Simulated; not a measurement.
# GaBiO4, RPBE: a self-consistent calculation at fixed positions

Program: an electronic-structure code (development build), plane waves with its own PAW datasets. The cell is a known structure type with other elements put in, at an estimated volume. It was generated, and needn't be a real material.

## Input

Lengths are in Å, energies in eV and positions fractional. Keys for the starting density, mixing and convergence are left out.

```yaml
crystal:
  lattice:
    - [-2.604436, 2.604436, 3.529277]
    - [2.604436, -2.604436, 3.529277]
    - [2.604436, 2.604436, -3.529277]
  atoms:
    - { symbol: Ga, position: [0.0, 0.0, 0.0] }
    - { symbol: Bi, position: [0.25, 0.75, 0.5] }
    - { symbol: O, position: [0.389, 0.35, 0.503] }
    - { symbol: O, position: [0.65, 0.153, 0.039] }
    - { symbol: O, position: [0.847, 0.886, 0.497] }
    - { symbol: O, position: [0.114, 0.611, 0.961] }
kpoints:
  mp_grid: { grid: [4, 4, 5], shift: [0.0, 0.0, 0.0] }
magnetization:
  spin_polarized: false
scf:
  occupations: { method: gaussian, width: 0.1119 }
  lower_state_search: "off"
hamiltonian:
  pseudopotentials: { kind: paw }
  xc: rpbe
basis:
  ecutwfc: 420
```

## Result

- Free energy: -18471.8112 eV per cell, -3078.6352 eV per atom (its zero depends on the PAW datasets)
- Energy extrapolated to zero smearing: -18471.8096 eV per cell
- Valence electrons: 52
- k-points at the start of the run: 42
- Spin: not polarised

Electrons near each atom are the smooth valence density's integral over a sphere (radii in Å: Ga 1.40, Bi 1.40, O 0.95). The spheres may overlap, only waves up to 11 Å⁻¹ are summed, and the values aren't ionic charges.

| Atom | Electrons |
|---|---|
| Ga 1 | 12.21 |
| Bi 2 | 12.72 |
| O 3 | 5.49 |
| O 4 | 5.49 |
| O 5 | 5.49 |
| O 6 | 5.49 |

Long-wave Fourier components of the smooth valence density, as its integral over the cell times exp(-iG·r), in electrons:

| h k l | d, Å | Re | Im |
|---|---|---|---|
| 1 0 0 | 4.191 | 10.1 | -8.39 |
| 0 1 0 | 4.191 | 10.1 | 8.39 |
| 0 1 -1 | 4.191 | 10.1 | -8.39 |
| 1 0 -1 | 4.191 | 10.1 | 8.39 |
| 0 0 1 | 3.683 | 0.28 | 0.00 |
| 1 -1 0 | 3.683 | 0.28 | 0.00 |
| 1 1 -1 | 3.529 | 2.33 | 0.00 |
| 1 -1 1 | 2.604 | -0.59 | 0.00 |
| 1 -1 -1 | 2.604 | -0.59 | 0.00 |
| 1 1 0 | 2.548 | 14.8 | 15.4 |
| 0 2 -1 | 2.548 | 14.8 | -15.4 |
| 1 1 -2 | 2.548 | 14.8 | 15.4 |
| 2 0 -1 | 2.548 | 14.8 | -15.4 |
| 0 1 1 | 2.212 | 5.35 | -6.47 |

This state isn't known to be the ground state.
